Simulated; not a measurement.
# C4B2N2, BLYP: a self-consistent calculation at fixed positions

Program: an electronic-structure code (development build), plane waves with its own PAW datasets. The cell matches entry 1525962 of the Crystallography Open Database, at 0.980 times its volume per atom.

## Input

Lengths are in Å, energies in eV and positions fractional. Keys for the starting density, mixing and convergence are left out.

```yaml
crystal:
  lattice:
    - [3.53022, 0.0, 0.0]
    - [0.0, 3.574924, 0.0]
    - [0.0, 0.0, 3.529425]
  atoms:
    - { symbol: C, position: [0.5, 0.255, 0.25] }
    - { symbol: C, position: [0.5, 0.745, 0.75] }
    - { symbol: B, position: [0.0, 0.748, 0.25] }
    - { symbol: B, position: [0.0, 0.252, 0.75] }
    - { symbol: "N", position: [0.258, 0.0, 0.0] }
    - { symbol: "N", position: [0.742, 0.0, 0.5] }
    - { symbol: C, position: [0.742, 0.5, 0.0] }
    - { symbol: C, position: [0.258, 0.5, 0.5] }
kpoints:
  mp_grid: { grid: [5, 5, 5], shift: [0.0, 0.0, 0.0] }
magnetization:
  spin_polarized: false
scf:
  occupations: { method: cold, width: 0.0731 }
  lower_state_search: "off"
hamiltonian:
  pseudopotentials: { kind: paw }
  xc: blyp
basis:
  ecutwfc: 420
```

## Result

- Free energy: -2090.0784 eV per cell, -261.2598 eV per atom (its zero depends on the PAW datasets)
- Energy extrapolated to zero smearing: -2090.0784 eV per cell
- Valence electrons: 32
- k-points at the start of the run: 27
- Spin: not polarised

Electrons near each atom are the smooth valence density's integral over a sphere (radii in Å: C 1.06, B 1.15, N 1.02). The spheres may overlap, only waves up to 11 Å⁻¹ are summed, and the values aren't ionic charges.

| Atom | Electrons |
|---|---|
| C 1 | 4.73 |
| C 2 | 4.73 |
| B 3 | 4.48 |
| B 4 | 4.48 |
| N 5 | 5.54 |
| N 6 | 5.54 |
| C 7 | 4.89 |
| C 8 | 4.89 |

Long-wave Fourier components of the smooth valence density, as the integral over the cell of the density times exp(-iG·r), in electrons:

| h k l | d, Å | Re | Im |
|---|---|---|---|
| 0 1 0 | 3.575 | 1.48 | 0.00 |
| 1 0 0 | 3.530 | -2.29 | 0.00 |
| 1 1 0 | 2.512 | -0.04 | 0.00 |
| 1 -1 0 | 2.512 | -0.04 | 0.00 |
| 0 1 1 | 2.512 | -1.37 | 0.00 |
| 0 1 -1 | 2.512 | 1.37 | 0.00 |
| 1 0 1 | 2.496 | 0.00 | -1.57 |
| 1 0 -1 | 2.496 | 0.00 | -1.57 |
| 1 1 1 | 2.046 | 3.98 | -7.44 |
| 1 1 -1 | 2.046 | -3.98 | -7.44 |
| 1 -1 1 | 2.046 | -3.98 | -7.44 |
| 1 -1 -1 | 2.046 | 3.98 | -7.44 |
| 0 2 0 | 1.788 | 2.84 | 0.00 |
| 2 0 0 | 1.765 | -2.82 | 0.00 |

This state isn't known to be the ground state.
